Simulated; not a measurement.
# Lu2Cu10, a composed functional: a self-consistent calculation at fixed positions

Program: an electronic-structure code (development build), plane waves with its own PAW datasets. The cell is a slab in vacuum. It was generated, and needn't be a real material.

## Input

Lengths are in Å, energies in eV and positions fractional. Keys for the starting density, mixing and convergence are left out.

```yaml
crystal:
  lattice:
    - [10.806247, 0.0, 0.0]
    - [0.763171, -5.01322, 0.0]
    - [0.0, 0.0, 19.7578743]
  atoms:
    - { symbol: Lu, position: [0.790656, 0.804974, 0.4682445] }
    - { symbol: Lu, position: [0.443439, 0.487545, 0.55001541] }
    - { symbol: Cu, position: [0.561888, 0.180724, 0.43168133] }
    - { symbol: Cu, position: [0.204637, 0.86376, 0.51589718] }
    - { symbol: Cu, position: [0.061702, 0.7031, 0.43185476] }
    - { symbol: Cu, position: [0.703772, 0.361063, 0.51283465] }
    - { symbol: Cu, position: [0.375339, 0.013357, 0.46232301] }
    - { symbol: Cu, position: [0.02454, 0.680122, 0.55066313] }
    - { symbol: Cu, position: [0.564718, 0.709225, 0.43020822] }
    - { symbol: Cu, position: [0.208419, 0.350108, 0.50874899] }
    - { symbol: Cu, position: [0.972081, 0.22692, 0.48131418] }
    - { symbol: Cu, position: [0.610123, 0.907246, 0.56979178] }
kpoints:
  mp_grid: { grid: [2, 4, 1], shift: [0.5, 0.5, 0.0] }
magnetization:
  spin_polarized: false
scf:
  occupations: { method: fermi_dirac }
  lower_state_search: "off"
hamiltonian:
  pseudopotentials: { kind: paw }
  xc:
    exchange: { pbe: { weight: 1.0, kappa: 0.782, mu: 0.1564 } }
    correlation: lda
efield:
  axis: 3
  dipole_correction: true
basis:
  ecutwfc: 420
```

## Result

- Free energy: -95747.3991 eV per cell, -7978.9499 eV per atom (its zero depends on the PAW datasets)
- Energy extrapolated to zero smearing: -95747.2908 eV per cell
- Valence electrons: 240
- k-points at the start of the run: 4
- Spin: not polarised

Electrons near each atom are the smooth valence density's integral over a sphere (radii in Å: Lu 1.40, Cu 1.40). The spheres may overlap, only waves up to 11 Å⁻¹ are summed, and the values aren't ionic charges.

| Atom | Electrons |
|---|---|
| Lu 1 | 22.80 |
| Lu 2 | 22.69 |
| Cu 3 | 18.45 |
| Cu 4 | 18.51 |
| Cu 5 | 18.26 |
| Cu 6 | 18.39 |
| Cu 7 | 18.47 |
| Cu 8 | 18.32 |
| Cu 9 | 18.48 |
| Cu 10 | 18.46 |
| Cu 11 | 18.13 |
| Cu 12 | 18.22 |

Long-wave Fourier components of the smooth valence density, as the integral over the cell of the density times exp(-iG·r), in electrons:

| h k l | d, Å | Re | Im |
|---|---|---|---|
| 0 0 1 | 19.758 | -228 | -9.26 |
| 1 0 0 | 10.683 | -19.5 | 3.44 |
| 0 0 2 | 9.879 | 193 | 16.3 |
| 1 0 1 | 9.397 | 20.8 | -1.82 |
| 1 0 -1 | 9.397 | 11.5 | -2.23 |
| 1 0 2 | 7.253 | -15.8 | -2.07 |
| 1 0 -2 | 7.253 | 2.16 | -1.50 |
| 0 0 3 | 6.586 | -144 | -19.4 |
| 1 0 3 | 5.606 | 6.87 | 6.98 |
| 1 0 -3 | 5.606 | -18.8 | 6.78 |
| 2 0 0 | 5.342 | 26.0 | -38.9 |
| 2 0 1 | 5.157 | -22.8 | 29.2 |
| 2 0 -1 | 5.157 | -19.3 | 40.3 |
| 0 1 0 | 5.013 | 0.74 | 28.0 |

This state isn't known to be the ground state.
